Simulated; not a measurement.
# Cl, r2SCAN: a self-consistent calculation at fixed positions

Program: an electronic-structure code (development build), plane waves with its own PAW datasets. The system is an isolated atom, molecule or cluster in a periodic box.

## Input

Lengths are in Å, energies in eV and positions fractional. Keys for the starting density, mixing and convergence are left out.

```yaml
crystal:
  lattice:
    - [11.639651, 0.0, 0.0]
    - [0.0, 11.556718, 0.0]
    - [0.0, 0.0, 8.601657]
  atoms:
    - { symbol: Cl, position: [0.105545, 0.242056, 0.924503] }
kpoints:
  mp_grid: { grid: [1, 1, 1], shift: [0.0, 0.0, 0.0] }
magnetization:
  spin_polarized: false
scf:
  occupations: { method: fermi_dirac }
  lower_state_search: "off"
hamiltonian:
  pseudopotentials: { kind: paw }
  xc: r2scan
basis:
  ecutwfc: 500
```

## Result

- Free energy: -1081.8344 eV per cell, -1081.8344 eV per atom (its zero depends on the PAW datasets)
- Energy extrapolated to zero smearing: -1081.6992 eV per cell
- Valence electrons: 7
- k-points at the start of the run: 1
- Spin: not polarised

Electrons near each atom are the smooth valence density's integral over a sphere (radii in Å: Cl 1.28). The spheres may overlap, only waves up to 11 Å⁻¹ are summed, and the values aren't ionic charges.

| Atom | Electrons |
|---|---|
| Cl 1 | 5.83 |

Long-wave Fourier components of the smooth valence density, as its integral over the cell times exp(-iG·r), in electrons:

| h k l | d, Å | Re | Im |
|---|---|---|---|
| 1 0 0 | 11.640 | 5.25 | -4.10 |
| 0 1 0 | 11.557 | 0.33 | -6.64 |
| 0 0 1 | 8.602 | 5.68 | 2.92 |
| 1 1 0 | 8.201 | -3.64 | -5.18 |
| 1 -1 0 | 8.201 | 4.14 | 4.79 |
| 1 0 1 | 6.918 | 5.97 | -1.14 |
| 1 0 -1 | 6.918 | 2.55 | -5.52 |
| 0 1 1 | 6.900 | 3.04 | -5.26 |
| 0 1 -1 | 6.900 | -2.50 | -5.54 |
| 1 1 1 | 5.936 | -0.80 | -5.73 |
| 1 1 -1 | 5.936 | -5.12 | -2.69 |
| 1 -1 1 | 5.936 | 1.37 | 5.62 |
| 1 -1 -1 | 5.936 | 5.37 | 2.16 |
| 2 0 0 | 5.820 | 1.39 | -5.57 |

This state isn't known to be the ground state.
